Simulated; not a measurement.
# Yb4Se4, PBE +U: a self-consistent calculation at fixed positions

Program: an electronic-structure code (development build), plane waves with its own PAW datasets. The cell is strained, with displaced atoms. It was generated, and needn't be a real material.

## Input

Lengths are in Å, energies in eV and positions fractional. Keys for the starting density, mixing and convergence are left out.

```yaml
crystal:
  lattice:
    - [-5.958945, -0.049065, -0.056541]
    - [0.056541, -0.042263, 5.928936]
    - [3.056808, 5.948627, 2.950476]
  atoms:
    - { symbol: Yb, position: [0.71813, 0.209801, 0.489969] }
    - { symbol: Yb, position: [0.287449, 0.680932, 0.499926] }
    - { symbol: Yb, position: [0.998989, 0.518297, 0.976409] }
    - { symbol: Yb, position: [0.491231, 0.96347, 0.047364] }
    - { symbol: Se, position: [0.00277, 0.048329, 0.987745] }
    - { symbol: Se, position: [0.474225, 0.469489, 0.022138] }
    - { symbol: Se, position: [0.745296, 0.794905, 0.481621] }
    - { symbol: Se, position: [0.267329, 0.272923, 0.468583] }
kpoints:
  mp_grid: { grid: [4, 4, 3], shift: [0.0, 0.5, 0.5] }
magnetization:
  spin_polarized: true
scf:
  occupations: { method: fermi_dirac, width: 0.1194 }
hamiltonian:
  pseudopotentials: { kind: paw }
  xc: pbe
  hubbard:
    projectors: all-electron-ortho-atomic
    sites: [{ species: Yb, l: f, u_eff: 4.44 }]
basis:
  ecutwfc: 420
```

## Result

- Free energy: -77068.5391 eV per cell, -9633.5674 eV per atom (its zero depends on the PAW datasets)
- Energy extrapolated to zero smearing: -77068.5345 eV per cell
- Valence electrons: 160
- k-points at the start of the run: 24
- Spin: collinear, with every site's spin moment under 0.01 μB

Electrons near each atom are the smooth valence density's integral over a sphere (radii in Å: Yb 1.40, Se 1.40). The spheres may overlap, only waves up to 11 Å⁻¹ are summed, and the values aren't ionic charges.

| Atom | Electrons |
|---|---|
| Yb 1 | 22.28 |
| Yb 2 | 22.18 |
| Yb 3 | 22.15 |
| Yb 4 | 22.17 |
| Se 5 | 15.16 |
| Se 6 | 15.19 |
| Se 7 | 15.33 |
| Se 8 | 15.24 |

Long-wave Fourier components of the smooth valence density, as its integral over the cell times exp(-iG·r), in electrons:

| h k l | d, Å | Re | Im |
|---|---|---|---|
| 0 0 1 | 5.944 | -0.94 | -9.89 |
| 1 0 -1 | 5.362 | 12.5 | -16.7 |
| 0 1 0 | 5.336 | -2.43 | -1.55 |
| 1 0 0 | 5.291 | -10.7 | -3.33 |
| 0 1 1 | 5.274 | -1.18 | -4.88 |
| 1 -1 -1 | 4.243 | -4.12 | -12.5 |
| 1 1 0 | 4.162 | -2.08 | 15.9 |
| 1 -1 -2 | 3.456 | -18.8 | 11.4 |
| 1 -1 0 | 3.451 | -20.4 | 20.1 |
| 1 1 -1 | 3.445 | -22.7 | -24.1 |
| 1 1 1 | 3.375 | -21.5 | -15.3 |
| 1 0 -2 | 3.325 | -4.95 | -21.0 |
| 0 1 -1 | 3.317 | 1.47 | 6.80 |
| 1 0 1 | 3.274 | 9.58 | 7.49 |

This state isn't known to be the ground state.
